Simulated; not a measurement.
# Sn2Br6, PBE with spin-orbit coupling: a self-consistent calculation at fixed positions

Program: an electronic-structure code (development build), plane waves with its own PAW datasets. The cell is a known structure type with other elements put in, then strained and with its atoms displaced. It was generated, and needn't be a real material.

## Input

Lengths are in Å, energies in eV and positions fractional. Keys for the starting density, mixing and convergence are left out.

```yaml
crystal:
  lattice:
    - [6.69091, -0.015449, -0.008906]
    - [3.358985, -5.848898, 0.017608]
    - [2.18139, 0.018755, -6.278585]
  atoms:
    - { symbol: Sn, position: [0.175533, 0.676787, 0.998296] }
    - { symbol: Sn, position: [0.79763, 0.342527, 0.013998] }
    - { symbol: Br, position: [0.243547, 0.017031, 0.74403] }
    - { symbol: Br, position: [0.765666, 0.017993, 0.232292] }
    - { symbol: Br, position: [0.933165, 0.65139, 0.762775] }
    - { symbol: Br, position: [0.393899, 0.682077, 0.266783] }
    - { symbol: Br, position: [0.063608, 0.356902, 0.213674] }
    - { symbol: Br, position: [0.588576, 0.32315, 0.770416] }
kpoints:
  mp_grid: { grid: [3, 3, 3], shift: [0.5, 0.0, 0.0] }
magnetization:
  noncollinear: true
  spin_orbit: true
scf:
  occupations: { method: fermi_dirac }
hamiltonian:
  pseudopotentials: { kind: paw_fr }
  xc: pbe
basis:
  ecutwfc: 420
```

## Result

- Free energy: -28757.8266 eV per cell, -3594.7283 eV per atom (its zero depends on the PAW datasets)
- Energy extrapolated to zero smearing: -28757.7507 eV per cell
- Valence electrons: 70
- k-points at the start of the run: 14
- Spin: spinor wavefunctions, with every site's spin moment under 0.01 μB

Electrons near each atom are the smooth valence density's integral over a sphere (radii in Å: Sn 1.40, Br 1.40). The spheres may overlap, only waves up to 11 Å⁻¹ are summed, and the values aren't ionic charges.

| Atom | Electrons |
|---|---|
| Sn 1 | 12.23 |
| Sn 2 | 12.26 |
| Br 3 | 6.05 |
| Br 4 | 6.15 |
| Br 5 | 6.08 |
| Br 6 | 6.08 |
| Br 7 | 6.13 |
| Br 8 | 6.13 |

Long-wave Fourier components of the smooth valence density, as its integral over the cell times exp(-iG·r), in electrons:

| h k l | d, Å | Re | Im |
|---|---|---|---|
| 0 0 1 | 6.276 | 26.1 | -0.69 |
| 0 1 0 | 5.841 | -11.9 | -0.22 |
| 1 1 0 | 5.573 | 14.8 | 0.69 |
| 1 0 0 | 5.541 | 10.4 | 0.22 |
| 1 0 1 | 4.931 | 10.8 | 1.03 |
| 1 1 1 | 4.928 | 11.5 | -0.81 |
| 0 1 -1 | 4.292 | -10.8 | -1.30 |
| 0 1 1 | 4.260 | -10.5 | -0.27 |
| 1 1 -1 | 3.676 | 11.3 | 2.84 |
| 1 0 -1 | 3.657 | 6.77 | 1.92 |
| 1 2 0 | 3.325 | -15.5 | 0.48 |
| 1 -1 0 | 3.305 | -19.3 | -2.58 |
| 2 1 1 | 3.290 | 15.1 | 0.95 |
| 1 -1 1 | 3.167 | 1.27 | -0.45 |

This state isn't known to be the ground state.
